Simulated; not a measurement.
# Na2Rh2Te4, PBE with spin-orbit coupling: a self-consistent calculation at fixed positions

Program: an electronic-structure code (development build), plane waves with its own PAW datasets. The cell is a known structure type with other elements put in, at an estimated volume. It was generated, and needn't be a real material.

## Input

Lengths are in Å, energies in eV and positions fractional. Keys for the starting density, mixing and convergence are left out.

```yaml
crystal:
  lattice:
    - [-3.98834683, 3.98834683, 3.48082638]
    - [3.98834683, -3.98834683, 3.48082638]
    - [3.98834683, 3.98834683, -3.48082638]
  atoms:
    - { symbol: Na, position: [0.25, 0.25, 0.0] }
    - { symbol: Na, position: [0.75, 0.75, 0.0] }
    - { symbol: Rh, position: [0.75, 0.25, 0.5], spin: 1, spin_axis: [0.60174, 0.60174, -0.52517] }
    - { symbol: Rh, position: [0.25, 0.75, 0.5], spin: 1, spin_axis: [0.60174, 0.60174, -0.52517] }
    - { symbol: Te, position: [0.68, 0.18, 0.86] }
    - { symbol: Te, position: [0.18, 0.32, 0.5] }
    - { symbol: Te, position: [0.32, 0.82, 0.14] }
    - { symbol: Te, position: [0.82, 0.68, 0.5] }
kpoints:
  mp_grid: { grid: [4, 4, 3], shift: [0.0, 0.0, 0.0] }
magnetization:
  noncollinear: true
  spin_orbit: true
scf:
  occupations: { method: fermi_dirac }
hamiltonian:
  pseudopotentials: { kind: paw_fr }
  xc: pbe
basis:
  ecutwfc: 420
```

## Result

- Free energy: -43715.4650 eV per cell, -5464.4331 eV per atom (its zero depends on the PAW datasets)
- Energy extrapolated to zero smearing: -43715.3666 eV per cell
- Valence electrons: 116
- k-points at the start of the run: 17
- Spin: spinor wavefunctions, with every site's spin moment under 0.01 μB

Electrons near each atom are the smooth valence density's integral over a sphere (radii in Å: Na 1.40, Rh 1.40, Te 1.40). The spheres may overlap, only waves up to 11 Å⁻¹ are summed, and the values aren't ionic charges.

| Atom | Electrons |
|---|---|
| Na 1 | 8.20 |
| Na 2 | 8.20 |
| Rh 3 | 16.10 |
| Rh 4 | 16.10 |
| Te 5 | 14.07 |
| Te 6 | 14.06 |
| Te 7 | 14.07 |
| Te 8 | 14.06 |

Long-wave Fourier components of the smooth valence density, as its integral over the cell times exp(-iG·r), in electrons:

| h k l | d, Å | Re | Im |
|---|---|---|---|
| 0 0 1 | 5.640 | -23.3 | 0.00 |
| 1 -1 0 | 5.640 | -23.3 | 0.00 |
| 1 -1 1 | 3.988 | 11.0 | 0.00 |
| 1 -1 -1 | 3.988 | 11.0 | 0.00 |
| 1 1 -1 | 3.481 | 4.28 | 0.00 |
| 2 -1 0 | 3.175 | 27.4 | 0.00 |
| 0 1 1 | 3.175 | 27.4 | 0.00 |
| 0 1 -2 | 3.175 | -27.4 | 0.00 |
| 1 0 1 | 3.175 | -27.4 | 0.00 |
| 1 0 -2 | 3.175 | 27.4 | 0.00 |
| 1 -2 0 | 3.175 | -27.4 | 0.00 |
| 1 -2 1 | 3.175 | 27.4 | 0.00 |
| 2 -1 -1 | 3.175 | -27.4 | 0.00 |
| 0 2 -1 | 2.962 | 1.35 | 0.00 |

This state isn't known to be the ground state.
